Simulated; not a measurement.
# Er2Ir4B4, PBE: a self-consistent calculation at fixed positions

Program: an electronic-structure code (development build), plane waves with its own PAW datasets. The cell is disordered. It was generated, and needn't be a real material.

## Input

Lengths are in Å, energies in eV and positions fractional. Keys for the starting density, mixing and convergence are left out.

```yaml
crystal:
  lattice:
    - [4.712685, -0.166847, -0.068942]
    - [-0.714266, 5.604428, 0.097631]
    - [-0.538039, 0.000228, 5.233558]
  atoms:
    - { symbol: Er, position: [0.449076, 0.367321, 0.98059] }
    - { symbol: Er, position: [0.469198, 0.87348, 0.785968] }
    - { symbol: Ir, position: [0.285608, 0.490617, 0.455899] }
    - { symbol: Ir, position: [0.690169, 0.770561, 0.283166] }
    - { symbol: Ir, position: [0.999849, 0.121988, 0.643451] }
    - { symbol: Ir, position: [0.2648, 0.994931, 0.30011] }
    - { symbol: B, position: [0.907664, 0.062905, 0.034601] }
    - { symbol: B, position: [0.164379, 0.663194, 0.095628] }
    - { symbol: B, position: [0.590659, 0.246495, 0.54811] }
    - { symbol: B, position: [0.827185, 0.424127, 0.339749] }
kpoints:
  mp_grid: { grid: [4, 3, 4], shift: [0.5, 0.5, 0.0] }
magnetization:
  spin_polarized: false
scf:
  occupations: { method: fermi_dirac }
  lower_state_search: "off"
hamiltonian:
  pseudopotentials: { kind: paw }
  xc: pbe
basis:
  ecutwfc: 420
```

## Result

- Free energy: -72534.2824 eV per cell, -7253.4282 eV per atom (its zero depends on the PAW datasets)
- Energy extrapolated to zero smearing: -72533.7841 eV per cell
- Valence electrons: 124
- k-points at the start of the run: 24
- Spin: not polarised

Electrons near each atom are the smooth valence density's integral over a sphere (radii in Å: Er 1.40, Ir 1.40, B 1.15). The spheres may overlap, only waves up to 11 Å⁻¹ are summed, and the values aren't ionic charges.

| Atom | Electrons |
|---|---|
| Er 1 | 20.43 |
| Er 2 | 20.52 |
| Ir 3 | 16.46 |
| Ir 4 | 16.28 |
| Ir 5 | 16.33 |
| Ir 6 | 16.49 |
| B 7 | 2.85 |
| B 8 | 2.83 |
| B 9 | 3.12 |
| B 10 | 2.93 |

Long-wave Fourier components of the smooth valence density, as its integral over the cell times exp(-iG·r), in electrons:

| h k l | d, Å | Re | Im |
|---|---|---|---|
| 0 1 0 | 5.576 | 11.7 | 1.05 |
| 0 0 1 | 5.225 | -5.97 | -2.39 |
| 1 0 0 | 4.624 | -28.5 | -20.7 |
| 1 -1 0 | 3.876 | 18.6 | 14.2 |
| 0 1 1 | 3.835 | 4.30 | 5.28 |
| 0 1 -1 | 3.791 | -13.5 | -12.2 |
| 1 0 -1 | 3.676 | -19.9 | 8.60 |
| 1 1 0 | 3.310 | -0.78 | -7.53 |
| 1 0 1 | 3.283 | -17.8 | -0.11 |
| 1 -1 -1 | 3.279 | 18.1 | -2.78 |
| 1 -1 1 | 2.970 | -12.2 | -25.2 |
| 1 1 -1 | 2.895 | -4.26 | 2.16 |
| 0 2 0 | 2.788 | 8.05 | 21.4 |
| 1 1 1 | 2.707 | 6.74 | 15.6 |

This state isn't known to be the ground state.
